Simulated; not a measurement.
# Ta2S6, r2SCAN: a self-consistent calculation at fixed positions

Program: an electronic-structure code (development build), plane waves with its own PAW datasets. The cell is a known structure type with other elements put in, at an estimated volume, with no exact symmetry. It was generated, and needn't be a real material.

## Input

Lengths are in Å, energies in eV and positions fractional. Keys for the starting density, mixing and convergence are left out.

```yaml
crystal:
  lattice:
    - [1.65711368, 2.84341946, 0.09268666]
    - [-1.7165664, 2.87774492, 0.04438672]
    - [0.25473702, 0.41738849, 17.24316483]
  atoms:
    - { symbol: Ta, position: [0.381071, 0.314688, 0.248187] }
    - { symbol: Ta, position: [0.667494, 0.644527, 0.757068] }
    - { symbol: S, position: [0.945969, 0.019317, 0.161004] }
    - { symbol: S, position: [0.972739, 0.983525, 0.656658] }
    - { symbol: S, position: [0.085601, 0.968609, 0.355326] }
    - { symbol: S, position: [0.990265, 0.968867, 0.836343] }
    - { symbol: S, position: [0.99062, 0.073862, 0.003577] }
    - { symbol: S, position: [0.003686, 0.008562, 0.505378] }
kpoints:
  mp_grid: { grid: [6, 6, 1], shift: [0.0, 0.5, 0.5] }
magnetization:
  spin_polarized: false
scf:
  occupations: { method: fermi_dirac }
  lower_state_search: "off"
hamiltonian:
  pseudopotentials: { kind: paw }
  xc: r2scan
basis:
  ecutwfc: 500
```

## Result

- Free energy: -25325.0434 eV per cell, -3165.6304 eV per atom (its zero depends on the PAW datasets)
- Energy extrapolated to zero smearing: -25324.9466 eV per cell
- Valence electrons: 62
- k-points at the start of the run: 18
- Spin: not polarised

Electrons near each atom are the smooth valence density's integral over a sphere (radii in Å: Ta 1.40, S 1.32). The spheres may overlap, only waves up to 11 Å⁻¹ are summed, and the values aren't ionic charges.

| Atom | Electrons |
|---|---|
| Ta 1 | 11.29 |
| Ta 2 | 11.41 |
| S 3 | 5.60 |
| S 4 | 5.35 |
| S 5 | 5.26 |
| S 6 | 5.65 |
| S 7 | 4.78 |
| S 8 | 4.80 |

Long-wave Fourier components of the smooth valence density, as its integral over the cell times exp(-iG·r), in electrons:

| h k l | d, Å | Re | Im |
|---|---|---|---|
| 0 0 1 | 17.223 | 0.00 | 0.37 |
| 0 0 2 | 8.611 | -20.9 | 0.36 |
| 0 0 3 | 5.741 | -2.13 | -1.03 |
| 0 0 4 | 4.306 | 14.9 | -1.29 |
| 0 0 5 | 3.445 | 4.39 | 0.18 |
| 0 1 0 | 2.932 | 7.73 | -1.04 |
| 0 1 -1 | 2.891 | 10.6 | 0.13 |
| 0 1 1 | 2.890 | -11.8 | -2.28 |
| 1 0 0 | 2.877 | 5.84 | 1.44 |
| 0 0 6 | 2.870 | 1.39 | -0.31 |
| 1 0 1 | 2.861 | -10.5 | 3.39 |
| 1 1 0 | 2.858 | 8.90 | 0.04 |
| 1 1 1 | 2.841 | 9.74 | -0.28 |
| 1 0 -1 | 2.815 | 9.75 | -0.59 |

This state isn't known to be the ground state.
